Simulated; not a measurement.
# ZrSn2F2, PBE: a self-consistent calculation at fixed positions

Program: an electronic-structure code (development build), plane waves with its own PAW datasets. The cell is a known structure type with other elements put in, then strained and with its atoms displaced. It was generated, and needn't be a real material.

## Input

Lengths are in Å, energies in eV and positions fractional. Keys for the starting density, mixing and convergence are left out.

```yaml
crystal:
  lattice:
    - [1.900253, 3.292532, -0.001074]
    - [-1.888301, 3.285632, 0.000449]
    - [-0.007212, -2.193487, 8.040566]
  atoms:
    - { symbol: Zr, position: [0.048738, 0.907789, 0.015439] }
    - { symbol: Sn, position: [0.191001, 0.241793, 0.639599] }
    - { symbol: Sn, position: [0.838794, 0.815097, 0.422538] }
    - { symbol: F, position: [0.482325, 0.364246, 0.213826] }
    - { symbol: F, position: [0.644546, 0.593476, 0.816619] }
kpoints:
  mp_grid: { grid: [6, 6, 3], shift: [0.0, 0.0, 0.0] }
magnetization:
  spin_polarized: false
scf:
  occupations: { method: fermi_dirac }
  lower_state_search: "off"
hamiltonian:
  pseudopotentials: { kind: paw }
  xc: pbe
basis:
  ecutwfc: 420
```

## Result

- Free energy: -17847.1161 eV per cell, -3569.4232 eV per atom (its zero depends on the PAW datasets)
- Energy extrapolated to zero smearing: -17847.0592 eV per cell
- Valence electrons: 54
- k-points at the start of the run: 56
- Spin: not polarised

Electrons near each atom are the smooth valence density's integral over a sphere (radii in Å: Zr 1.40, Sn 1.40, F 0.96). The spheres may overlap, only waves up to 11 Å⁻¹ are summed, and the values aren't ionic charges.

| Atom | Electrons |
|---|---|
| Zr 1 | 9.62 |
| Sn 2 | 12.27 |
| Sn 3 | 12.26 |
| F 4 | 6.63 |
| F 5 | 6.65 |

Long-wave Fourier components of the smooth valence density, as its integral over the cell times exp(-iG·r), in electrons:

| h k l | d, Å | Re | Im |
|---|---|---|---|
| 0 0 1 | 8.040 | -4.66 | 2.40 |
| 0 0 2 | 4.020 | 1.83 | -1.19 |
| 1 1 -1 | 3.259 | 0.42 | 3.59 |
| 1 0 0 | 3.258 | 4.68 | 1.17 |
| 0 1 0 | 3.248 | 0.68 | 1.63 |
| 1 1 0 | 3.173 | -3.13 | 4.27 |
| 1 0 -1 | 3.173 | -7.54 | -3.47 |
| 0 1 -1 | 3.163 | -4.51 | 4.55 |
| 1 1 -2 | 2.888 | 3.37 | 4.04 |
| 1 0 1 | 2.886 | 1.44 | 0.59 |
| 0 1 1 | 2.881 | 2.04 | -0.24 |
| 1 0 -2 | 2.718 | 28.8 | 1.54 |
| 1 1 1 | 2.717 | 27.9 | -9.38 |
| 0 1 -2 | 2.711 | 27.8 | 9.96 |

This state isn't known to be the ground state.
